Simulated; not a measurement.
# In8MnNd2, r2SCAN: a self-consistent calculation at fixed positions

Program: an electronic-structure code (development build), plane waves with its own PAW datasets. The cell is a known structure type with other elements put in, then strained and with its atoms displaced. It was generated, and needn't be a real material.

## Input

Lengths are in Å, energies in eV and positions fractional. Keys for the starting density, mixing and convergence are left out.

```yaml
crystal:
  lattice:
    - [4.647331, -0.103179, -0.064531]
    - [-0.103179, 4.574781, 0.083174]
    - [-0.17038, 0.219605, 12.210473]
  atoms:
    - { symbol: In, position: [0.952788, 0.528399, 0.517495] }
    - { symbol: In, position: [0.506853, 0.071132, 0.512186] }
    - { symbol: In, position: [0.470214, 0.506501, 0.307006] }
    - { symbol: In, position: [0.477208, 0.513266, 0.709705] }
    - { symbol: Mn, position: [0.970441, 0.00779, 0.02054] }
    - { symbol: Nd, position: [0.965749, 0.961735, 0.305807] }
    - { symbol: Nd, position: [0.982892, 0.995454, 0.70268] }
    - { symbol: In, position: [0.005353, 0.501676, 0.112943] }
    - { symbol: In, position: [0.498192, 0.950663, 0.133367] }
    - { symbol: In, position: [0.993794, 0.54473, 0.873274] }
    - { symbol: In, position: [0.505228, 0.050539, 0.877004] }
kpoints:
  mp_grid: { grid: [4, 4, 2], shift: [0.0, 0.0, 0.0] }
magnetization:
  spin_polarized: false
scf:
  occupations: { method: fermi_dirac }
  lower_state_search: standard
hamiltonian:
  pseudopotentials: { kind: paw }
  xc: r2scan
basis:
  ecutwfc: 500
```

## Result

- Free energy: -63485.3923 eV per cell, -5771.3993 eV per atom (its zero depends on the PAW datasets)
- Energy extrapolated to zero smearing: -63484.9741 eV per cell
- Valence electrons: 147
- k-points at the start of the run: 20
- Spin: not polarised

Electrons near each atom are the smooth valence density's integral over a sphere (radii in Å: In 1.40, Mn 1.40, Nd 1.40). The spheres may overlap, only waves up to 11 Å⁻¹ are summed, and the values aren't ionic charges.

| Atom | Electrons |
|---|---|
| In 1 | 11.49 |
| In 2 | 11.47 |
| In 3 | 11.54 |
| In 4 | 11.56 |
| Mn 5 | 14.51 |
| Nd 6 | 11.58 |
| Nd 7 | 11.65 |
| In 8 | 11.63 |
| In 9 | 11.61 |
| In 10 | 11.58 |
| In 11 | 11.53 |

Long-wave Fourier components of the smooth valence density, as its integral over the cell times exp(-iG·r), in electrons:

| h k l | d, Å | Re | Im |
|---|---|---|---|
| 0 0 1 | 12.201 | 9.23 | 1.28 |
| 0 0 2 | 6.101 | -0.58 | -4.59 |
| 1 0 0 | 4.643 | 11.6 | 5.88 |
| 0 1 0 | 4.569 | 10.5 | 3.53 |
| 1 0 -1 | 4.378 | 13.6 | -0.49 |
| 0 1 1 | 4.329 | 16.0 | -0.20 |
| 1 0 1 | 4.301 | 13.0 | -1.04 |
| 0 1 -1 | 4.230 | 8.14 | 5.02 |
| 0 0 3 | 4.067 | -3.19 | -3.16 |
| 1 0 -2 | 3.743 | 14.0 | 9.60 |
| 0 1 2 | 3.721 | 12.1 | -8.95 |
| 1 0 2 | 3.648 | 13.9 | 0.96 |
| 0 1 -2 | 3.597 | 8.77 | -2.68 |
| 1 -1 0 | 3.331 | -5.30 | -2.62 |

This state isn't known to be the ground state.
